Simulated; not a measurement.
# Na4Nb4O12, PBE: a self-consistent calculation at fixed positions

Program: an electronic-structure code (development build), plane waves with its own PAW datasets. The cell is strained, with displaced atoms. It was generated, and needn't be a real material.

## Input

Lengths are in Å, energies in eV and positions fractional. Keys for the starting density, mixing and convergence are left out.

```yaml
crystal:
  lattice:
    - [3.949055, 3.912455, -3.939688]
    - [-4.01136, 3.964144, 3.929073]
    - [3.978846, -0.03646, 3.933019]
  atoms:
    - { symbol: Na, position: [0.003317, 0.004924, 0.001711] }
    - { symbol: Na, position: [0.504691, 0.502406, 0.0022] }
    - { symbol: Na, position: [0.750887, 0.254298, 0.508341] }
    - { symbol: Na, position: [0.250086, 0.750598, 0.498469] }
    - { symbol: Nb, position: [0.249274, 0.246617, 0.506563] }
    - { symbol: Nb, position: [0.755478, 0.752514, 0.499916] }
    - { symbol: Nb, position: [0.509864, 0.00498, 0.993599] }
    - { symbol: Nb, position: [0.001497, 0.502253, 0.001181] }
    - { symbol: O, position: [0.364593, 0.114078, 0.247615] }
    - { symbol: O, position: [0.8644, 0.616491, 0.250466] }
    - { symbol: O, position: [0.124475, 0.370256, 0.746234] }
    - { symbol: O, position: [0.626027, 0.871833, 0.754084] }
    - { symbol: O, position: [0.372047, 0.122597, 0.753232] }
    - { symbol: O, position: [0.875912, 0.617948, 0.748844] }
    - { symbol: O, position: [0.122844, 0.380633, 0.248566] }
    - { symbol: O, position: [0.625514, 0.869882, 0.249606] }
    - { symbol: O, position: [0.993816, 0.998263, 0.503676] }
    - { symbol: O, position: [0.493773, 0.494674, 0.501069] }
    - { symbol: O, position: [0.748149, 0.239132, 0.994623] }
    - { symbol: O, position: [0.261882, 0.760274, 0.99737] }
kpoints:
  mp_grid: { grid: [3, 3, 3], shift: [0.5, 0.5, 0.0] }
magnetization:
  spin_polarized: false
scf:
  occupations: { method: cold, width: 0.032 }
  lower_state_search: "off"
hamiltonian:
  pseudopotentials: { kind: paw }
  xc: pbe
basis:
  ecutwfc: 420
```

## Result

- Free energy: -30983.6041 eV per cell, -1549.1802 eV per atom (its zero depends on the PAW datasets)
- Energy extrapolated to zero smearing: -30983.6041 eV per cell
- Valence electrons: 160
- k-points at the start of the run: 14
- Spin: not polarised

Electrons near each atom are the smooth valence density's integral over a sphere (radii in Å: Na 1.40, Nb 1.40, O 0.95). The spheres may overlap, only waves up to 11 Å⁻¹ are summed, and the values aren't ionic charges.

| Atom | Electrons |
|---|---|
| Na 1 | 8.21 |
| Na 2 | 8.21 |
| Na 3 | 8.21 |
| Na 4 | 8.20 |
| Nb 5 | 12.12 |
| Nb 6 | 12.11 |
| Nb 7 | 12.34 |
| Nb 8 | 11.97 |
| O 9 | 5.75 |
| O 10 | 5.78 |
| O 11 | 5.78 |
| O 12 | 5.79 |
| O 13 | 5.77 |
| O 14 | 5.76 |
| O 15 | 5.74 |
| O 16 | 5.75 |
| O 17 | 5.80 |
| O 18 | 5.75 |
| O 19 | 5.81 |
| O 20 | 5.76 |

Long-wave Fourier components of the smooth valence density, as the integral over the cell of the density times exp(-iG·r), in electrons:

| h k l | d, Å | Re | Im |
|---|---|---|---|
| 0 1 0 | 6.469 | 0.69 | -0.25 |
| 1 0 0 | 6.413 | 0.12 | 0.61 |
| 1 -1 0 | 5.596 | 0.02 | 0.25 |
| 0 0 1 | 5.594 | 0.23 | 1.31 |
| 0 1 -1 | 4.268 | -0.50 | -0.81 |
| 1 0 -1 | 4.224 | -1.03 | 0.74 |
| 1 0 1 | 4.207 | -1.22 | 0.28 |
| 0 1 1 | 4.196 | 2.29 | 0.52 |
| 1 -1 1 | 3.979 | -25.2 | 0.30 |
| 1 1 0 | 3.938 | -24.9 | -1.41 |
| 1 -1 -1 | 3.934 | -24.9 | 1.26 |
| 1 -2 0 | 3.384 | 0.37 | 0.36 |
| 2 -1 0 | 3.360 | -0.09 | -0.13 |
| 1 1 -1 | 3.240 | 0.49 | -0.56 |

This state isn't known to be the ground state.
